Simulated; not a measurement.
# SnOYb3, r2SCAN: a self-consistent calculation at fixed positions

Program: an electronic-structure code (development build), plane waves with its own PAW datasets. The cell matches entry 1535981 of the Crystallography Open Database, at 0.976 times its volume per atom.

## Input

Lengths are in Å, energies in eV and positions fractional. Keys for the starting density, mixing and convergence are left out.

```yaml
crystal:
  lattice:
    - [4.797625, 0.0, 0.0]
    - [0.0, 4.797625, 0.0]
    - [0.0, 0.0, 4.797625]
  atoms:
    - { symbol: Sn, position: [0.0, 0.0, 0.0] }
    - { symbol: O, position: [0.5, 0.5, 0.5] }
    - { symbol: Yb, position: [0.0, 0.5, 0.5] }
    - { symbol: Yb, position: [0.5, 0.0, 0.5] }
    - { symbol: Yb, position: [0.5, 0.5, 0.0] }
kpoints:
  mp_grid: { grid: [4, 4, 4], shift: [0.5, 0.5, 0.5] }
magnetization:
  spin_polarized: false
scf:
  occupations: { method: fermi_dirac }
  lower_state_search: standard
hamiltonian:
  pseudopotentials: { kind: paw }
  xc: r2scan
basis:
  ecutwfc: 500
```

## Result

- Free energy: -48031.0695 eV per cell, -9606.2139 eV per atom (its zero depends on the PAW datasets)
- Energy extrapolated to zero smearing: -48031.0108 eV per cell
- Valence electrons: 92
- k-points at the start of the run: 4
- Spin: not polarised

Electrons near each atom are the smooth valence density's integral over a sphere (radii in Å: Sn 1.40, O 0.95, Yb 1.40). The spheres may overlap, only waves up to 11 Å⁻¹ are summed, and the values aren't ionic charges.

| Atom | Electrons |
|---|---|
| Sn 1 | 12.34 |
| O 2 | 5.72 |
| Yb 3 | 22.13 |
| Yb 4 | 22.13 |
| Yb 5 | 22.13 |

Long-wave Fourier components of the smooth valence density, as its integral over the cell times exp(-iG·r), in electrons:

| h k l | d, Å | Re | Im |
|---|---|---|---|
| 0 0 1 | 4.798 | -14.4 | 0.00 |
| 0 1 0 | 4.798 | -14.4 | 0.00 |
| 1 0 0 | 4.798 | -14.4 | 0.00 |
| 0 1 1 | 3.392 | -3.72 | 0.00 |
| 0 1 -1 | 3.392 | -3.72 | 0.00 |
| 1 0 1 | 3.392 | -3.72 | 0.00 |
| 1 0 -1 | 3.392 | -3.72 | 0.00 |
| 1 1 0 | 3.392 | -3.72 | 0.00 |
| 1 -1 0 | 3.392 | -3.72 | 0.00 |
| 1 1 1 | 2.770 | 50.3 | 0.00 |
| 1 1 -1 | 2.770 | 50.3 | 0.00 |
| 1 -1 1 | 2.770 | 50.3 | 0.00 |
| 1 -1 -1 | 2.770 | 50.3 | 0.00 |
| 0 0 2 | 2.399 | 52.8 | 0.00 |

This state isn't known to be the ground state.
